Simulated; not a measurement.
# Cr2I2, r2SCAN: a self-consistent calculation at fixed positions

Program: an electronic-structure code (development build), plane waves with its own PAW datasets. The cell is a known structure type with other elements put in, at an estimated volume. It was generated, and needn't be a real material.

## Input

Lengths are in Å, energies in eV and positions fractional. Keys for the starting density, mixing and convergence are left out.

```yaml
crystal:
  lattice:
    - [4.30374423, 0.0, 0.0]
    - [-2.15187261, 3.72715277, 0.0]
    - [0.0, 0.0, 7.07971003]
  atoms:
    - { symbol: Cr, position: [0.33333, 0.66667, 0.0] }
    - { symbol: Cr, position: [0.66666, 0.33333, 0.5] }
    - { symbol: I, position: [0.33333, 0.66667, 0.385] }
    - { symbol: I, position: [0.66666, 0.33333, 0.885] }
kpoints:
  mp_grid: { grid: [5, 5, 3], shift: [0.0, 0.0, 0.5] }
magnetization:
  spin_polarized: false
scf:
  occupations: { method: cold, width: 0.0111 }
  lower_state_search: "off"
hamiltonian:
  pseudopotentials: { kind: paw }
  xc: r2scan
basis:
  ecutwfc: 500
```

## Result

- Free energy: -21815.6673 eV per cell, -5453.9168 eV per atom (its zero depends on the PAW datasets)
- Energy extrapolated to zero smearing: -21815.6671 eV per cell
- Valence electrons: 62
- k-points at the start of the run: 10
- Spin: not polarised

Electrons near each atom are the smooth valence density's integral over a sphere (radii in Å: Cr 1.40, I 1.40). The spheres may overlap, only waves up to 11 Å⁻¹ are summed, and the values aren't ionic charges.

| Atom | Electrons |
|---|---|
| Cr 1 | 13.21 |
| Cr 2 | 13.21 |
| I 3 | 15.22 |
| I 4 | 15.22 |

Long-wave Fourier components of the smooth valence density, as its integral over the cell times exp(-iG·r), in electrons:

| h k l | d, Å | Re | Im |
|---|---|---|---|
| 1 0 0 | 3.727 | -22.4 | 0.00 |
| 0 1 0 | 3.727 | -22.4 | 0.00 |
| 1 -1 0 | 3.727 | -22.4 | 0.00 |
| 0 0 2 | 3.540 | 23.6 | 22.7 |
| 1 0 1 | 3.298 | -12.5 | -3.14 |
| 1 0 -1 | 3.298 | 12.5 | -3.14 |
| 0 1 1 | 3.298 | 12.5 | 3.14 |
| 0 1 -1 | 3.298 | -12.5 | 3.14 |
| 1 -1 1 | 3.298 | 12.5 | 3.14 |
| 1 -1 -1 | 3.298 | -12.5 | 3.14 |
| 0 1 2 | 2.567 | -9.56 | -8.57 |
| 0 1 -2 | 2.567 | -9.56 | 8.57 |
| 1 0 2 | 2.567 | -9.56 | -8.57 |
| 1 0 -2 | 2.567 | -9.56 | 8.57 |

This state isn't known to be the ground state.
